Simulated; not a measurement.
# H2BaGa2PrSi2Au2, r2SCAN: a self-consistent calculation at fixed positions

Program: an electronic-structure code (development build), plane waves with its own PAW datasets. The cell is a stack of two films. It was generated, and needn't be a real material.

## Input

Lengths are in Å, energies in eV and positions fractional. Keys for the starting density, mixing and convergence are left out.

```yaml
crystal:
  lattice:
    - [6.467968, -0.062981, -0.057811]
    - [1.630375, -4.137074, 0.038072]
    - [-0.072971, -0.100579, 8.005219]
  atoms:
    - { symbol: H, position: [0.507206, 0.069265, 0.131767] }
    - { symbol: H, position: [0.099424, 0.291335, 0.285637] }
    - { symbol: Ba, position: [0.302026, 0.671668, 0.212414] }
    - { symbol: Ga, position: [0.719536, 0.958088, 0.252709] }
    - { symbol: Ga, position: [0.892581, 0.414805, 0.150949] }
    - { symbol: Pr, position: [0.987425, 0.249511, 0.791776] }
    - { symbol: Si, position: [0.02115, 0.728938, 0.509554] }
    - { symbol: Si, position: [0.653009, 0.93095, 0.629431] }
    - { symbol: Au, position: [0.431953, 0.538073, 0.682385] }
    - { symbol: Au, position: [0.544762, 0.95899, 0.932954] }
kpoints:
  mp_grid: { grid: [3, 5, 3], shift: [0.5, 0.0, 0.0] }
magnetization:
  spin_polarized: false
scf:
  occupations: { method: fermi_dirac }
  lower_state_search: standard
hamiltonian:
  pseudopotentials: { kind: paw }
  xc: r2scan
basis:
  ecutwfc: 500
```

## Result

- Free energy: -48130.1725 eV per cell, -4813.0172 eV per atom (its zero depends on the PAW datasets)
- Energy extrapolated to zero smearing: -48129.9527 eV per cell
- Valence electrons: 97
- k-points at the start of the run: 23
- Spin: not polarised

Electrons near each atom are the smooth valence density's integral over a sphere (radii in Å: H 0.66, Ba 1.40, Ga 1.40, Pr 1.40, Si 1.40, Au 1.40). The spheres may overlap, only waves up to 11 Å⁻¹ are summed, and the values aren't ionic charges.

| Atom | Electrons |
|---|---|
| H 1 | 0.79 |
| H 2 | 0.68 |
| Ba 3 | 7.42 |
| Ga 4 | 12.22 |
| Ga 5 | 12.24 |
| Pr 6 | 10.31 |
| Si 7 | 3.16 |
| Si 8 | 3.27 |
| Au 9 | 17.81 |
| Au 10 | 17.97 |

Long-wave Fourier components of the smooth valence density, as its integral over the cell times exp(-iG·r), in electrons:

| h k l | d, Å | Re | Im |
|---|---|---|---|
| 0 0 1 | 8.002 | 15.3 | 4.93 |
| 1 0 0 | 5.993 | -15.5 | 11.9 |
| 1 0 -1 | 4.858 | -15.4 | 22.9 |
| 1 0 1 | 4.738 | 9.15 | -6.05 |
| 1 1 0 | 4.215 | -5.73 | -1.51 |
| 0 1 0 | 4.120 | 0.49 | 3.00 |
| 0 0 2 | 4.001 | -23.9 | -10.8 |
| 1 1 1 | 3.741 | -12.7 | -0.10 |
| 1 1 -1 | 3.717 | -23.8 | -20.2 |
| 0 1 1 | 3.702 | 14.8 | -10.8 |
| 0 1 -1 | 3.626 | 8.18 | 2.20 |
| 1 0 -2 | 3.369 | -2.66 | 0.00 |
| 1 0 2 | 3.288 | -6.39 | -4.73 |
| 2 1 0 | 3.024 | -2.41 | -33.8 |

This state isn't known to be the ground state.
